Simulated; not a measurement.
# Lu4Ni2O8, r2SCAN: a self-consistent calculation at fixed positions

Program: an electronic-structure code (development build), plane waves with its own PAW datasets. The cell is a known structure type with other elements put in, then strained and with its atoms displaced. It was generated, and needn't be a real material.

## Input

Lengths are in Å, energies in eV and positions fractional. Keys for the starting density, mixing and convergence are left out.

```yaml
crystal:
  lattice:
    - [-5.266933, 0.108386, 0.025383]
    - [0.112487, -5.443461, 0.043587]
    - [2.604896, -0.101465, 5.900033]
  atoms:
    - { symbol: Lu, position: [0.367818, 0.011075, 0.719106] }
    - { symbol: Lu, position: [0.868759, 0.493152, 0.739391] }
    - { symbol: Lu, position: [0.646349, 0.985651, 0.276777] }
    - { symbol: Lu, position: [0.130257, 0.504647, 0.277211] }
    - { symbol: Ni, position: [0.995335, 0.990255, 0.975876] }
    - { symbol: Ni, position: [0.473888, 0.510827, 0.991213] }
    - { symbol: O, position: [0.745885, 0.749636, 0.982605] }
    - { symbol: O, position: [0.752254, 0.263586, 0.013926] }
    - { symbol: O, position: [0.240793, 0.248054, 0.009938] }
    - { symbol: O, position: [0.239617, 0.740772, 0.980581] }
    - { symbol: O, position: [0.199689, 0.913451, 0.389983] }
    - { symbol: O, position: [0.710755, 0.589896, 0.353765] }
    - { symbol: O, position: [0.815464, 0.082191, 0.626447] }
    - { symbol: O, position: [0.302017, 0.430925, 0.619605] }
kpoints:
  mp_grid: { grid: [4, 4, 3], shift: [0.5, 0.5, 0.5] }
magnetization:
  spin_polarized: false
scf:
  occupations: { method: fermi_dirac }
  lower_state_search: "off"
hamiltonian:
  pseudopotentials: { kind: paw }
  xc: r2scan
basis:
  ecutwfc: 500
```

## Result

- Free energy: -75230.6814 eV per cell, -5373.6201 eV per atom (its zero depends on the PAW datasets)
- Energy extrapolated to zero smearing: -75230.6108 eV per cell
- Valence electrons: 184
- k-points at the start of the run: 24
- Spin: not polarised

Electrons near each atom are the smooth valence density's integral over a sphere (radii in Å: Lu 1.40, Ni 1.38, O 0.95). The spheres may overlap, only waves up to 11 Å⁻¹ are summed, and the values aren't ionic charges.

| Atom | Electrons |
|---|---|
| Lu 1 | 22.96 |
| Lu 2 | 22.83 |
| Lu 3 | 22.88 |
| Lu 4 | 22.95 |
| Ni 5 | 18.61 |
| Ni 6 | 18.68 |
| O 7 | 5.80 |
| O 8 | 5.74 |
| O 9 | 5.80 |
| O 10 | 5.84 |
| O 11 | 5.71 |
| O 12 | 5.68 |
| O 13 | 5.70 |
| O 14 | 5.71 |

Long-wave Fourier components of the smooth valence density, as its integral over the cell times exp(-iG·r), in electrons:

| h k l | d, Å | Re | Im |
|---|---|---|---|
| 0 0 1 | 5.912 | 26.1 | 3.81 |
| 0 1 0 | 5.439 | -1.01 | 3.03 |
| 1 0 0 | 4.827 | 3.35 | -0.89 |
| 1 0 -1 | 4.790 | -0.96 | 0.18 |
| 0 1 1 | 4.036 | 6.02 | 3.27 |
| 0 1 -1 | 3.971 | -13.4 | -0.41 |
| 1 -1 -1 | 3.677 | -12.5 | 0.36 |
| 1 -1 0 | 3.668 | -14.3 | 4.44 |
| 1 1 0 | 3.555 | -16.2 | 2.97 |
| 1 1 -1 | 3.519 | -10.6 | -2.79 |
| 1 0 1 | 3.170 | 3.18 | 1.13 |
| 1 0 -2 | 3.140 | 1.71 | -12.1 |
| 0 0 2 | 2.956 | -20.9 | 8.63 |
| 1 -1 -2 | 2.765 | 64.9 | -1.65 |

This state isn't known to be the ground state.
